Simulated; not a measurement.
# SiCaO4Li2, PBE: a self-consistent calculation at fixed positions

Program: an electronic-structure code (development build), plane waves with its own PAW datasets. The cell matches entry 1529968 of the Crystallography Open Database, at 1.042 times its volume per atom.

## Input

Lengths are in Å, energies in eV and positions fractional. Keys for the starting density, mixing and convergence are left out.

```yaml
crystal:
  lattice:
    - [-2.557979, 2.557979, 3.28731]
    - [2.557979, -2.557979, 3.28731]
    - [2.557979, 2.557979, -3.28731]
  atoms:
    - { symbol: Si, position: [0.0, 0.0, 0.0], spin: 0.125 }
    - { symbol: Ca, position: [0.5, 0.5, 0.0], spin: 0.125 }
    - { symbol: O, position: [0.331, 0.331, 0.378], spin: 0.125 }
    - { symbol: O, position: [0.669, 0.047, 0.0], spin: 0.125 }
    - { symbol: O, position: [0.953, 0.953, 0.622], spin: 0.125 }
    - { symbol: O, position: [0.047, 0.669, 0.0], spin: 0.125 }
    - { symbol: Li, position: [0.75, 0.25, 0.5], spin: 0.125 }
    - { symbol: Li, position: [0.25, 0.75, 0.5], spin: 0.125 }
kpoints:
  mp_grid: { grid: [5, 5, 5], shift: [0.0, 0.0, 0.0] }
magnetization:
  spin_polarized: true
scf:
  occupations: { method: fermi_dirac, width: 0.0383 }
hamiltonian:
  pseudopotentials: { kind: paw }
  xc: pbe
basis:
  ecutwfc: 420
total_charge: 1.0
```

## Result

- Free energy: -5148.1246 eV per cell, -643.5156 eV per atom (its zero depends on the PAW datasets)
- Energy extrapolated to zero smearing: -5148.1170 eV per cell
- Valence electrons: 43
- k-points at the start of the run: 18
- Spin: collinear
- Total spin moment of the cell: about 1.0 μB

Electrons near each atom are the smooth valence density's integral over a sphere (radii in Å: Si 1.40, Ca 1.40, O 0.95, Li 1.40). The spheres may overlap, only waves up to 11 Å⁻¹ are summed, and the values aren't ionic charges. The spin moments are the program's own, from other spheres that don't overlap.

| Atom | Electrons | Spin moment, μB |
|---|---|---|
| Si 1 | 6.79 | -0.01 |
| Ca 2 | 8.39 | 0.00 |
| O 3 | 5.72 | 0.19 |
| O 4 | 5.72 | 0.19 |
| O 5 | 5.72 | 0.19 |
| O 6 | 5.72 | 0.19 |
| Li 7 | 3.45 | 0.00 |
| Li 8 | 3.45 | 0.00 |

Long-wave Fourier components of the smooth valence density, as its integral over the cell times exp(-iG·r), in electrons:

| h k l | d, Å | Re | Im |
|---|---|---|---|
| 0 1 0 | 4.038 | -0.27 | 0.00 |
| 0 1 -1 | 4.038 | -0.27 | 0.00 |
| 1 0 0 | 4.038 | -0.27 | 0.00 |
| 1 0 -1 | 4.038 | -0.27 | 0.00 |
| 0 0 1 | 3.618 | 6.59 | 0.00 |
| 1 -1 0 | 3.618 | 6.59 | 0.00 |
| 1 1 -1 | 3.287 | -0.83 | 0.00 |
| 1 -1 1 | 2.558 | -2.69 | 0.00 |
| 1 -1 -1 | 2.558 | -2.69 | 0.00 |
| 0 2 -1 | 2.433 | 8.00 | -12.9 |
| 1 1 0 | 2.433 | 8.00 | 12.9 |
| 1 1 -2 | 2.433 | 8.00 | 12.9 |
| 2 0 -1 | 2.433 | 8.00 | -12.9 |
| 1 0 1 | 2.161 | -6.08 | 6.71 |

This state isn't known to be the ground state.
